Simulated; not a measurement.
# As2Ge2, PBE: a self-consistent calculation at fixed positions

Program: an electronic-structure code (development build), plane waves with its own PAW datasets. The cell is strained, with displaced atoms. It was generated, and needn't be a real material.

## Input

Lengths are in Å, energies in eV and positions fractional. Keys for the starting density, mixing and convergence are left out.

```yaml
crystal:
  lattice:
    - [-1.844076, 1.852863, 3.016882]
    - [3.787101, 0.033185, 0.041893]
    - [1.910445, 5.493077, -2.932872]
  atoms:
    - { symbol: As, position: [0.140453, 0.37951, 0.29302] }
    - { symbol: As, position: [0.580232, 0.413407, 0.783427] }
    - { symbol: Ge, position: [0.047359, 0.9846, 0.004384] }
    - { symbol: Ge, position: [0.463398, 0.953474, 0.492174] }
kpoints:
  mp_grid: { grid: [5, 6, 3], shift: [0.5, 0.0, 0.0] }
magnetization:
  spin_polarized: false
scf:
  occupations: { method: methfessel_paxton, width: 0.1053 }
  lower_state_search: "off"
hamiltonian:
  pseudopotentials: { kind: paw }
  xc: pbe
basis:
  ecutwfc: 420
```

## Result

- Free energy: -18301.5313 eV per cell, -4575.3828 eV per atom (its zero depends on the PAW datasets)
- Energy extrapolated to zero smearing: -18301.5309 eV per cell
- Valence electrons: 58
- k-points at the start of the run: 46
- Spin: not polarised

Electrons near each atom are the smooth valence density's integral over a sphere (radii in Å: As 1.40, Ge 1.40). The spheres may overlap, only waves up to 11 Å⁻¹ are summed, and the values aren't ionic charges.

| Atom | Electrons |
|---|---|
| As 1 | 14.11 |
| As 2 | 14.09 |
| Ge 3 | 12.89 |
| Ge 4 | 12.85 |

Long-wave Fourier components of the smooth valence density, as its integral over the cell times exp(-iG·r), in electrons:

| h k l | d, Å | Re | Im |
|---|---|---|---|
| 0 0 1 | 6.212 | -0.76 | -0.76 |
| 1 0 0 | 3.560 | -2.86 | -8.65 |
| 0 1 1 | 3.288 | -0.91 | -3.32 |
| 0 1 0 | 3.238 | 2.91 | -8.84 |
| 1 -1 0 | 3.213 | 5.22 | -1.83 |
| 1 -1 -1 | 3.176 | 1.21 | -13.7 |
| 1 0 1 | 3.168 | 2.64 | -12.5 |
| 0 0 2 | 3.106 | 1.39 | 9.88 |
| 1 0 -1 | 3.016 | 27.5 | 17.1 |
| 0 1 2 | 2.659 | 35.3 | 6.90 |
| 1 -1 1 | 2.613 | 34.2 | -3.98 |
| 0 1 -1 | 2.582 | 1.72 | 0.91 |
| 1 -1 -2 | 2.554 | -3.55 | -4.21 |
| 1 0 2 | 2.409 | 3.83 | -3.99 |

This state isn't known to be the ground state.
